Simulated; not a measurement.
# BaMg2Ca2Si2Pt, a composed functional: a self-consistent calculation at fixed positions

Program: an electronic-structure code (development build), plane waves with its own PAW datasets. The cell is a crystal's, with a point defect. It was generated, and needn't be a real material.

## Input

Lengths are in Å, energies in eV and positions fractional. Keys for the starting density, mixing and convergence are left out.

```yaml
crystal:
  lattice:
    - [2.513317, 4.351747, 0.029282]
    - [-2.571087, 4.3851, -0.032213]
    - [-2.435181, 1.469604, 9.692361]
  atoms:
    - { symbol: Ba, position: [0.992543, 0.992758, 0.004716] }
    - { symbol: Mg, position: [0.872541, 0.264955, 0.587079] }
    - { symbol: Mg, position: [0.144873, 0.721793, 0.413095] }
    - { symbol: Ca, position: [0.418235, 0.136307, 0.288291] }
    - { symbol: Ca, position: [0.577416, 0.847022, 0.709724] }
    - { symbol: Si, position: [0.754716, 0.484121, 0.280574] }
    - { symbol: Si, position: [0.231446, 0.541202, 0.733633] }
    - { symbol: Pt, position: [0.654852, 0.690461, 0.984287] }
kpoints:
  mp_grid: { grid: [4, 4, 2], shift: [0.5, 0.0, 0.5] }
magnetization:
  spin_polarized: false
scf:
  occupations: { method: fermi_dirac }
  lower_state_search: "off"
hamiltonian:
  pseudopotentials: { kind: paw }
  xc: { exchange: r2scan, correlation: pbe }
basis:
  ecutwfc: 500
```

## Result

- Free energy: -27274.3226 eV per cell, -3409.2903 eV per atom (its zero depends on the PAW datasets)
- Energy extrapolated to zero smearing: -27274.2903 eV per cell
- Valence electrons: 76
- k-points at the start of the run: 16
- Spin: not polarised

Electrons near each atom are the smooth valence density's integral over a sphere (radii in Å: Ba 1.40, Mg 1.40, Ca 1.40, Si 1.40, Pt 1.40). The spheres may overlap, only waves up to 11 Å⁻¹ are summed, and the values aren't ionic charges.

| Atom | Electrons |
|---|---|
| Ba 1 | 7.46 |
| Mg 2 | 8.76 |
| Mg 3 | 8.75 |
| Ca 4 | 8.45 |
| Ca 5 | 8.60 |
| Si 6 | 3.11 |
| Si 7 | 3.01 |
| Pt 8 | 17.08 |

Long-wave Fourier components of the smooth valence density, as its integral over the cell times exp(-iG·r), in electrons:

| h k l | d, Å | Re | Im |
|---|---|---|---|
| 0 0 1 | 9.722 | 4.08 | 1.58 |
| 0 0 2 | 4.861 | 10.3 | 2.93 |
| 0 1 1 | 4.355 | -3.72 | 12.5 |
| 1 0 0 | 4.333 | -3.82 | 11.3 |
| 1 1 0 | 4.320 | -4.18 | -12.3 |
| 0 1 0 | 4.254 | 2.49 | 14.2 |
| 1 1 1 | 4.184 | 0.12 | -11.0 |
| 1 0 -1 | 4.161 | 1.21 | 12.6 |
| 1 0 1 | 3.782 | -18.0 | 10.8 |
| 1 1 -1 | 3.748 | -17.0 | -9.26 |
| 0 1 2 | 3.744 | -15.4 | 9.51 |
| 0 1 -1 | 3.559 | 4.01 | 12.6 |
| 1 1 2 | 3.496 | 2.47 | -10.7 |
| 1 0 -2 | 3.463 | 1.53 | 12.3 |

This state isn't known to be the ground state.
